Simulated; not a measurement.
# H2Mn4O8, PBE +U: a self-consistent calculation at fixed positions

Program: an electronic-structure code (development build), plane waves with its own PAW datasets. The cell is a known structure type with other elements put in, at an estimated volume. It was generated, and needn't be a real material.

## Input

Lengths are in Å, energies in eV and positions fractional. Keys for the starting density, mixing and convergence are left out.

```yaml
crystal:
  lattice:
    - [0.0, 3.98583934, 3.98583934]
    - [3.98583934, 0.0, 3.98583934]
    - [3.98583934, 3.98583934, 0.0]
  atoms:
    - { symbol: H, position: [0.125, 0.125, 0.125] }
    - { symbol: H, position: [0.875, 0.875, 0.875] }
    - { symbol: Mn, position: [0.5, 0.5, 0.5], spin: 4.5 }
    - { symbol: Mn, position: [0.0, 0.5, 0.5], spin: 4.5 }
    - { symbol: Mn, position: [0.5, 0.5, 0.0], spin: 4.5 }
    - { symbol: Mn, position: [0.5, 0.0, 0.5], spin: -4.5 }
    - { symbol: O, position: [0.2632, 0.2632, 0.2632] }
    - { symbol: O, position: [0.2896, 0.7368, 0.7368] }
    - { symbol: O, position: [0.2632, 0.2632, 0.7104] }
    - { symbol: O, position: [0.7368, 0.2896, 0.7368] }
    - { symbol: O, position: [0.7104, 0.2632, 0.2632] }
    - { symbol: O, position: [0.7368, 0.7368, 0.7368] }
    - { symbol: O, position: [0.2632, 0.7104, 0.2632] }
    - { symbol: O, position: [0.7368, 0.7368, 0.2896] }
kpoints:
  mp_grid: { grid: [4, 4, 4], shift: [0.0, 0.0, 0.0] }
magnetization:
  spin_polarized: true
scf:
  occupations: { method: fermi_dirac, width: 0.0305 }
hamiltonian:
  pseudopotentials: { kind: paw }
  xc: pbe
  hubbard:
    projectors: all-electron-ortho-atomic
    sites: [{ species: Mn, l: d, u_eff: 3.52 }]
basis:
  ecutwfc: 420
```

## Result

- Free energy: -20153.4769 eV per cell, -1439.5341 eV per atom (its zero depends on the PAW datasets)
- Energy extrapolated to zero smearing: -20153.4736 eV per cell
- Valence electrons: 110
- k-points at the start of the run: 13
- Spin: collinear
- Total spin moment of the cell: about 8.0 μB

Electrons near each atom are the smooth valence density's integral over a sphere (radii in Å: H 0.66, Mn 1.40, O 0.95). The spheres may overlap, only waves up to 11 Å⁻¹ are summed, and the values aren't ionic charges. The spin moments are the program's own, from other spheres that don't overlap.

| Atom | Electrons | Spin moment, μB |
|---|---|---|
| H 1 | 0.34 | 0.13 |
| H 2 | 0.34 | 0.13 |
| Mn 3 | 16.01 | 2.90 |
| Mn 4 | 16.01 | 2.90 |
| Mn 5 | 16.01 | 2.90 |
| Mn 6 | 16.14 | -1.76 |
| O 7 | 5.75 | -0.05 |
| O 8 | 5.75 | -0.05 |
| O 9 | 5.75 | -0.05 |
| O 10 | 5.75 | -0.05 |
| O 11 | 5.75 | -0.05 |
| O 12 | 5.75 | -0.05 |
| O 13 | 5.75 | -0.05 |
| O 14 | 5.75 | -0.05 |

Long-wave Fourier components of the smooth valence density, as its integral over the cell times exp(-iG·r), in electrons:

| h k l | d, Å | Re | Im |
|---|---|---|---|
| 0 0 1 | 4.603 | -29.0 | 0.00 |
| 0 1 0 | 4.603 | -28.9 | 0.00 |
| 1 0 0 | 4.603 | -29.0 | 0.00 |
| 1 1 1 | 4.603 | 29.0 | 0.00 |
| 0 1 1 | 3.986 | -0.10 | 0.00 |
| 1 0 1 | 3.986 | 0.10 | 0.00 |
| 1 1 0 | 3.986 | -0.10 | 0.00 |
| 0 1 -1 | 2.818 | 1.83 | 0.00 |
| 1 0 -1 | 2.818 | 1.97 | 0.00 |
| 1 1 2 | 2.818 | -1.97 | 0.00 |
| 1 2 1 | 2.818 | -1.83 | 0.00 |
| 1 -1 0 | 2.818 | 1.83 | 0.00 |
| 2 1 1 | 2.818 | -1.97 | 0.00 |
| 0 1 2 | 2.404 | -16.6 | 0.00 |

This state isn't known to be the ground state.
